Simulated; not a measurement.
# O6YbBa2Re, PBE +U: a self-consistent calculation at fixed positions

Program: an electronic-structure code (development build), plane waves with its own PAW datasets. The cell is a known structure type with other elements put in, at an estimated volume. It was generated, and needn't be a real material.

## Input

Lengths are in Å, energies in eV and positions fractional. Keys for the starting density, mixing and convergence are left out.

```yaml
crystal:
  lattice:
    - [0.0, 4.174184, 4.174184]
    - [4.174184, 0.0, 4.174184]
    - [4.174184, 4.174184, 0.0]
  atoms:
    - { symbol: O, position: [0.75, 0.25, 0.25] }
    - { symbol: O, position: [0.25, 0.75, 0.25] }
    - { symbol: O, position: [0.25, 0.75, 0.75] }
    - { symbol: O, position: [0.75, 0.25, 0.75] }
    - { symbol: O, position: [0.25, 0.25, 0.75] }
    - { symbol: O, position: [0.75, 0.75, 0.25] }
    - { symbol: Yb, position: [0.5, 0.5, 0.5], spin: 0.12 }
    - { symbol: Ba, position: [0.25, 0.25, 0.25] }
    - { symbol: Ba, position: [0.75, 0.75, 0.75] }
    - { symbol: Re, position: [0.0, 0.0, 0.0], spin: 0.24 }
kpoints:
  mp_grid: { grid: [4, 4, 4], shift: [0.0, 0.0, 0.0] }
magnetization:
  spin_polarized: true
scf:
  occupations: { method: fermi_dirac }
hamiltonian:
  pseudopotentials: { kind: paw }
  xc: pbe
  hubbard:
    projectors: all-electron-ortho-atomic
    sites:
      - { species: Re, l: d, u_eff: 2.2 }
      - { species: Yb, l: f, u_eff: 4.03 }
      - { species: O, l: p, u_eff: 0.0 }
    v: [{ species: [Re, O], l: [d, p], v: 0.87, r_cut: 2.505 }]
basis:
  ecutwfc: 420
```

## Result

- Free energy: -39974.3870 eV per cell, -3997.4387 eV per atom (its zero depends on the PAW datasets)
- Energy extrapolated to zero smearing: -39974.3364 eV per cell
- Valence electrons: 95
- k-points at the start of the run: 36 (the crystal's symmetry wasn't imposed)
- Spin: collinear
- Total spin moment of the cell: about 1.0 μB

Electrons near each atom are the smooth valence density's integral over a sphere (radii in Å: O 0.95, Yb 1.40, Ba 1.40, Re 1.40). The spheres may overlap, only waves up to 11 Å⁻¹ are summed, and the values aren't ionic charges. The spin moments are the program's own, from other spheres that don't overlap.

| Atom | Electrons | Spin moment, μB |
|---|---|---|
| O 1 | 5.69 | 0.01 |
| O 2 | 5.69 | 0.01 |
| O 3 | 5.69 | 0.01 |
| O 4 | 5.69 | 0.01 |
| O 5 | 5.69 | 0.01 |
| O 6 | 5.69 | 0.01 |
| Yb 7 | 22.73 | -0.93 |
| Ba 8 | 7.37 | 0.01 |
| Ba 9 | 7.37 | 0.01 |
| Re 10 | 13.61 | 1.07 |

Long-wave Fourier components of the smooth valence density, as its integral over the cell times exp(-iG·r), in electrons:

| h k l | d, Å | Re | Im |
|---|---|---|---|
| 0 0 1 | 4.820 | -8.75 | 0.00 |
| 0 1 0 | 4.820 | -8.75 | 0.00 |
| 1 0 0 | 4.820 | -8.74 | 0.00 |
| 1 1 1 | 4.820 | -8.74 | 0.00 |
| 0 1 1 | 4.174 | 29.2 | 0.00 |
| 1 0 1 | 4.174 | 29.2 | 0.00 |
| 1 1 0 | 4.174 | 29.2 | 0.00 |
| 0 1 -1 | 2.952 | 21.7 | 0.00 |
| 1 0 -1 | 2.952 | 21.8 | 0.00 |
| 1 1 2 | 2.952 | 21.8 | 0.00 |
| 1 2 1 | 2.952 | 21.7 | 0.00 |
| 1 -1 0 | 2.952 | 21.7 | 0.00 |
| 2 1 1 | 2.952 | 21.8 | 0.00 |
| 0 1 2 | 2.517 | -7.95 | 0.00 |

A later search on this cell and these settings reached a lower state, so the state above isn't the ground state.
